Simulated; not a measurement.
# AgNCr3, PBE: a self-consistent calculation at fixed positions

Program: an electronic-structure code (development build), plane waves with its own PAW datasets. The cell is a known structure type with other elements put in, at an estimated volume. It was generated, and needn't be a real material.

## Input

Lengths are in Å, energies in eV and positions fractional. Keys for the starting density, mixing and convergence are left out.

```yaml
crystal:
  lattice:
    - [3.914813, 0.0, 0.0]
    - [0.0, 3.914813, 0.0]
    - [0.0, 0.0, 3.914813]
  atoms:
    - { symbol: Ag, position: [0.0, 0.0, 0.0] }
    - { symbol: "N", position: [0.5, 0.5, 0.5] }
    - { symbol: Cr, position: [0.0, 0.5, 0.5], spin: 3, spin_axis: [0.6797, 0.49582, 0.54053] }
    - { symbol: Cr, position: [0.5, 0.0, 0.5], spin: 3, spin_axis: [0.70099, 0.71087, -0.05733] }
    - { symbol: Cr, position: [0.5, 0.5, 0.0], spin: 3, spin_axis: [-0.60756, -0.19286, 0.77051] }
kpoints:
  mp_grid: { grid: [5, 5, 5], shift: [0.0, 0.0, 0.0] }
magnetization:
  noncollinear: true
  spin_orbit: false
scf:
  occupations: { method: fermi_dirac, width: 0.045 }
hamiltonian:
  pseudopotentials: { kind: paw }
  xc: pbe
basis:
  ecutwfc: 420
```

## Result

- Free energy: -18107.8781 eV per cell, -3621.5756 eV per atom (its zero depends on the PAW datasets)
- Energy extrapolated to zero smearing: -18107.8614 eV per cell
- Valence electrons: 66
- k-points at the start of the run: 27
- Spin: spinor wavefunctions
- Total spin moment of the cell: about (0.0, 0.0, 0.0) μB

Electrons near each atom are the smooth valence density's integral over a sphere (radii in Å: Ag 1.40, N 1.02, Cr 1.40). The spheres may overlap, only waves up to 11 Å⁻¹ are summed, and the values aren't ionic charges. The spin moments are the program's own, under a smooth weight round each atom that overlaps its neighbours', so an atom can show some of a neighbour's spin and they needn't add up to the total.

| Atom | Electrons | Spin moment (x, y, z), μB |
|---|---|---|
| Ag 1 | 18.37 | 0.00, 0.00, 0.00 |
| N 2 | 5.24 | 0.00, 0.00, 0.00 |
| Cr 3 | 13.85 | 1.29, 0.29, 1.45 |
| Cr 4 | 13.85 | 0.35, 0.75, -1.78 |
| Cr 5 | 13.85 | -1.64, -1.03, 0.34 |

Long-wave Fourier components of the smooth valence density, as its integral over the cell times exp(-iG·r), in electrons:

| h k l | d, Å | Re | Im |
|---|---|---|---|
| 0 1 1 | 2.768 | 6.08 | 0.00 |
| 0 1 -1 | 2.768 | 6.08 | 0.00 |
| 1 0 1 | 2.768 | 6.08 | 0.00 |
| 1 0 -1 | 2.768 | 6.08 | 0.00 |
| 1 1 0 | 2.768 | 6.08 | 0.00 |
| 1 -1 0 | 2.768 | 6.08 | 0.00 |
| 1 1 1 | 2.260 | 29.5 | 0.00 |
| 1 1 -1 | 2.260 | 29.5 | 0.00 |
| 1 -1 1 | 2.260 | 29.5 | 0.00 |
| 1 -1 -1 | 2.260 | 29.5 | 0.00 |
| 0 0 2 | 1.957 | 29.4 | 0.00 |
| 0 2 0 | 1.957 | 29.4 | 0.00 |
| 2 0 0 | 1.957 | 29.4 | 0.00 |
| 0 1 2 | 1.751 | -0.45 | 0.00 |

This state isn't known to be the ground state.
